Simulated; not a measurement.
# Au4CaGeLi2, PBE: a self-consistent calculation at fixed positions

Program: an electronic-structure code (development build), plane waves with its own PAW datasets. The cell is a known structure type with other elements put in, at an estimated volume. It was generated, and needn't be a real material.

## Input

Lengths are in Å, energies in eV and positions fractional. Keys for the starting density, mixing and convergence are left out.

```yaml
crystal:
  lattice:
    - [-2.922254, 2.922254, 3.748739]
    - [2.922254, -2.922254, 3.748739]
    - [2.922254, 2.922254, -3.748739]
  atoms:
    - { symbol: Au, position: [0.348, 0.348, 0.398] }
    - { symbol: Au, position: [0.652, 0.05, 0.0] }
    - { symbol: Au, position: [0.95, 0.95, 0.602] }
    - { symbol: Au, position: [0.05, 0.652, 0.0] }
    - { symbol: Ca, position: [0.5, 0.5, 0.0] }
    - { symbol: Ge, position: [0.0, 0.0, 0.0] }
    - { symbol: Li, position: [0.75, 0.25, 0.5] }
    - { symbol: Li, position: [0.25, 0.75, 0.5] }
kpoints:
  mp_grid: { grid: [4, 4, 4], shift: [0.0, 0.0, 0.0] }
magnetization:
  spin_polarized: false
scf:
  occupations: { method: fermi_dirac, width: 0.0105 }
  lower_state_search: "off"
hamiltonian:
  pseudopotentials: { kind: paw }
  xc: pbe
basis:
  ecutwfc: 420
```

## Result

- Free energy: -59108.9353 eV per cell, -7388.6169 eV per atom (its zero depends on the PAW datasets)
- Energy extrapolated to zero smearing: -59108.9330 eV per cell
- Valence electrons: 106
- k-points at the start of the run: 13
- Spin: not polarised

Electrons near each atom are the smooth valence density's integral over a sphere (radii in Å: Au 1.40, Ca 1.40, Ge 1.40, Li 1.40). The spheres may overlap, only waves up to 11 Å⁻¹ are summed, and the values aren't ionic charges.

| Atom | Electrons |
|---|---|
| Au 1 | 18.42 |
| Au 2 | 18.42 |
| Au 3 | 18.42 |
| Au 4 | 18.42 |
| Ca 5 | 8.74 |
| Ge 6 | 16.79 |
| Li 7 | 4.08 |
| Li 8 | 4.08 |

Long-wave Fourier components of the smooth valence density, as its integral over the cell times exp(-iG·r), in electrons:

| h k l | d, Å | Re | Im |
|---|---|---|---|
| 0 1 0 | 4.609 | 15.6 | 0.00 |
| 0 1 -1 | 4.609 | 15.6 | 0.00 |
| 1 0 0 | 4.609 | 15.6 | 0.00 |
| 1 0 -1 | 4.609 | 15.6 | 0.00 |
| 0 0 1 | 4.133 | 19.6 | 0.00 |
| 1 -1 0 | 4.133 | 19.6 | 0.00 |
| 1 1 -1 | 3.749 | -3.16 | 0.00 |
| 1 -1 1 | 2.922 | -17.9 | 0.00 |
| 1 -1 -1 | 2.922 | -17.9 | 0.00 |
| 0 2 -1 | 2.777 | 16.8 | -37.4 |
| 1 1 0 | 2.777 | 16.8 | 37.4 |
| 1 1 -2 | 2.777 | 16.8 | 37.4 |
| 2 0 -1 | 2.777 | 16.8 | -37.4 |
| 1 0 1 | 2.468 | -1.85 | 17.5 |

This state isn't known to be the ground state.
